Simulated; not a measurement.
# Ag2Cd4Au2TlBr, LDA: a self-consistent calculation at fixed positions

Program: an electronic-structure code (development build), plane waves with its own PAW datasets. The cell is a stack of two films. It was generated, and needn't be a real material.

## Input

Lengths are in Å, energies in eV and positions fractional. Keys for the starting density, mixing and convergence are left out.

```yaml
crystal:
  lattice:
    - [4.370275, -0.038774, -0.073812]
    - [0.054834, -6.06614, -0.09795]
    - [-0.148158, 0.139023, 8.647218]
  atoms:
    - { symbol: Ag, position: [0.074149, 0.087322, 0.151746] }
    - { symbol: Ag, position: [0.560294, 0.580089, 0.480135] }
    - { symbol: Cd, position: [0.576648, 0.329316, 0.161225] }
    - { symbol: Cd, position: [0.06873, 0.832011, 0.472461] }
    - { symbol: Cd, position: [0.574189, 0.829968, 0.159415] }
    - { symbol: Cd, position: [0.06613, 0.34431, 0.477525] }
    - { symbol: Au, position: [0.065576, 0.57528, 0.166395] }
    - { symbol: Au, position: [0.553892, 0.070801, 0.47843] }
    - { symbol: Tl, position: [0.524127, 0.61691, 0.802579] }
    - { symbol: Br, position: [0.033799, 0.126342, 0.807067] }
kpoints:
  mp_grid: { grid: [4, 3, 2], shift: [0.0, 0.5, 0.0] }
magnetization:
  spin_polarized: false
scf:
  occupations: { method: cold, width: 0.0346 }
  lower_state_search: "off"
hamiltonian:
  pseudopotentials: { kind: paw }
  xc: lda
basis:
  ecutwfc: 420
```

## Result

- Free energy: -86957.9008 eV per cell, -8695.7901 eV per atom (its zero depends on the PAW datasets)
- Energy extrapolated to zero smearing: -86957.9012 eV per cell
- Valence electrons: 176
- k-points at the start of the run: 14
- Spin: not polarised

Electrons near each atom are the smooth valence density's integral over a sphere (radii in Å: Ag 1.40, Cd 1.40, Au 1.40, Tl 1.40, Br 1.40). The spheres may overlap, only waves up to 11 Å⁻¹ are summed, and the values aren't ionic charges.

| Atom | Electrons |
|---|---|
| Ag 1 | 18.15 |
| Ag 2 | 18.25 |
| Cd 3 | 18.94 |
| Cd 4 | 18.94 |
| Cd 5 | 18.90 |
| Cd 6 | 18.90 |
| Au 7 | 17.93 |
| Au 8 | 17.91 |
| Tl 9 | 11.15 |
| Br 10 | 5.95 |

Long-wave Fourier components of the smooth valence density, as its integral over the cell times exp(-iG·r), in electrons:

| h k l | d, Å | Re | Im |
|---|---|---|---|
| 0 0 1 | 8.640 | -27.2 | -55.4 |
| 0 1 0 | 6.063 | -5.28 | 3.60 |
| 0 1 -1 | 5.039 | 4.05 | 1.10 |
| 0 1 1 | 4.891 | -2.00 | -4.87 |
| 1 0 0 | 4.368 | -4.96 | -0.34 |
| 0 0 2 | 4.320 | 22.9 | -30.2 |
| 1 0 -1 | 3.952 | -3.75 | 7.42 |
| 1 0 1 | 3.846 | -2.60 | -0.17 |
| 1 1 0 | 3.573 | 5.09 | -11.8 |
| 0 1 -2 | 3.572 | 7.48 | 1.53 |
| 1 -1 0 | 3.516 | 9.41 | 6.90 |
| 0 1 2 | 3.467 | -0.89 | -3.77 |
| 1 1 -1 | 3.357 | -4.55 | -11.3 |
| 1 -1 -1 | 3.266 | 10.7 | -6.80 |

This state isn't known to be the ground state.
